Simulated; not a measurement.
# ThPd2Ge2, a composed functional: a self-consistent calculation at fixed positions

Program: an electronic-structure code (development build), plane waves with its own PAW datasets. The cell matches entry 1539345 of the Crystallography Open Database, at 1.041 times its volume per atom.

## Input

Lengths are in Å, energies in eV and positions fractional. Keys for the starting density, mixing and convergence are left out.

```yaml
crystal:
  lattice:
    - [0.0, 4.352656, 0.0]
    - [4.352656, 0.0, 0.0]
    - [2.176328, 2.176328, -5.119818]
  atoms:
    - { symbol: Th, position: [0.0, 0.0, 0.0] }
    - { symbol: Pd, position: [0.75, 0.25, 0.5] }
    - { symbol: Pd, position: [0.25, 0.75, 0.5] }
    - { symbol: Ge, position: [0.375, 0.375, 0.25] }
    - { symbol: Ge, position: [0.625, 0.625, 0.75] }
kpoints:
  mp_grid: { grid: [5, 5, 4], shift: [0.0, 0.0, 0.5] }
magnetization:
  spin_polarized: false
scf:
  occupations: { method: fermi_dirac }
  lower_state_search: "off"
hamiltonian:
  pseudopotentials: { kind: paw }
  xc: { exchange: r2scan, correlation: pbe }
basis:
  ecutwfc: 500
```

## Result

- Free energy: -35821.7865 eV per cell, -7164.3573 eV per atom (its zero depends on the PAW datasets)
- Energy extrapolated to zero smearing: -35821.7460 eV per cell
- Valence electrons: 76
- k-points at the start of the run: 30
- Spin: not polarised

Electrons near each atom are the smooth valence density's integral over a sphere (radii in Å: Th 1.40, Pd 1.40, Ge 1.40). The spheres may overlap, only waves up to 11 Å⁻¹ are summed, and the values aren't ionic charges.

| Atom | Electrons |
|---|---|
| Th 1 | 8.37 |
| Pd 2 | 17.49 |
| Pd 3 | 17.49 |
| Ge 4 | 13.25 |
| Ge 5 | 13.25 |

Long-wave Fourier components of the smooth valence density, as its integral over the cell times exp(-iG·r), in electrons:

| h k l | d, Å | Re | Im |
|---|---|---|---|
| 0 0 1 | 5.120 | -23.0 | 0.00 |
| 0 1 0 | 4.006 | -9.80 | 0.00 |
| 0 1 1 | 4.006 | -9.80 | 0.00 |
| 1 0 0 | 4.006 | -9.80 | 0.00 |
| 1 0 1 | 4.006 | -9.80 | 0.00 |
| 1 1 1 | 3.078 | -0.37 | 0.00 |
| 1 -1 0 | 3.078 | -0.37 | 0.00 |
| 0 1 2 | 2.686 | 15.7 | 0.00 |
| 0 1 -1 | 2.686 | 15.7 | 0.00 |
| 1 0 2 | 2.686 | 15.7 | 0.00 |
| 1 0 -1 | 2.686 | 15.7 | 0.00 |
| 1 1 0 | 2.638 | 23.6 | 0.00 |
| 1 1 2 | 2.638 | 23.6 | 0.00 |
| 1 -1 1 | 2.638 | 23.6 | 0.00 |

This state isn't known to be the ground state.
